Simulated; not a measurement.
# BrBi2CeSi4, PBE: a self-consistent calculation at fixed positions

Program: an electronic-structure code (development build), plane waves with its own PAW datasets. The cell is a known structure type with other elements put in, at an estimated volume. It was generated, and needn't be a real material.

## Input

Lengths are in Å, energies in eV and positions fractional. Keys for the starting density, mixing and convergence are left out.

```yaml
crystal:
  lattice:
    - [4.171904, 0.0, 0.0]
    - [0.0, 4.171904, 0.0]
    - [0.0, 0.0, 9.81593]
  atoms:
    - { symbol: Br, position: [0.0, 0.0, 0.5] }
    - { symbol: Bi, position: [0.5, 0.5, 0.7257] }
    - { symbol: Bi, position: [0.5, 0.5, 0.2743] }
    - { symbol: Ce, position: [0.0, 0.0, 0.0] }
    - { symbol: Si, position: [0.5, 0.0, 0.847] }
    - { symbol: Si, position: [0.0, 0.5, 0.847] }
    - { symbol: Si, position: [0.5, 0.0, 0.153] }
    - { symbol: Si, position: [0.0, 0.5, 0.153] }
kpoints:
  mp_grid: { grid: [4, 4, 2], shift: [0.0, 0.0, 0.0] }
magnetization:
  spin_polarized: false
scf:
  occupations: { method: fermi_dirac }
  lower_state_search: "off"
hamiltonian:
  pseudopotentials: { kind: paw }
  xc: pbe
basis:
  ecutwfc: 420
```

## Result

- Free energy: -36684.7208 eV per cell, -4585.5901 eV per atom (its zero depends on the PAW datasets)
- Energy extrapolated to zero smearing: -36684.6656 eV per cell
- Valence electrons: 65
- k-points at the start of the run: 12
- Spin: not polarised

Electrons near each atom are the smooth valence density's integral over a sphere (radii in Å: Br 1.40, Bi 1.40, Ce 1.40, Si 1.40). The spheres may overlap, only waves up to 11 Å⁻¹ are summed, and the values aren't ionic charges.

| Atom | Electrons |
|---|---|
| Br 1 | 6.00 |
| Bi 2 | 13.28 |
| Bi 3 | 13.28 |
| Ce 4 | 10.20 |
| Si 5 | 3.89 |
| Si 6 | 3.89 |
| Si 7 | 3.89 |
| Si 8 | 3.89 |

Long-wave Fourier components of the smooth valence density, as its integral over the cell times exp(-iG·r), in electrons:

| h k l | d, Å | Re | Im |
|---|---|---|---|
| 0 0 1 | 9.816 | 8.26 | 0.00 |
| 0 0 2 | 4.908 | -11.7 | 0.00 |
| 0 1 0 | 4.172 | -8.94 | 0.00 |
| 1 0 0 | 4.172 | -8.94 | 0.00 |
| 0 1 1 | 3.840 | 5.44 | 0.00 |
| 0 1 -1 | 3.840 | 5.44 | 0.00 |
| 1 0 1 | 3.840 | 5.44 | 0.00 |
| 1 0 -1 | 3.840 | 5.44 | 0.00 |
| 0 0 3 | 3.272 | 4.20 | 0.00 |
| 0 1 2 | 3.179 | 24.2 | 0.00 |
| 0 1 -2 | 3.179 | 24.2 | 0.00 |
| 1 0 2 | 3.179 | 24.2 | 0.00 |
| 1 0 -2 | 3.179 | 24.2 | 0.00 |
| 1 1 0 | 2.950 | 18.5 | 0.00 |

This state isn't known to be the ground state.
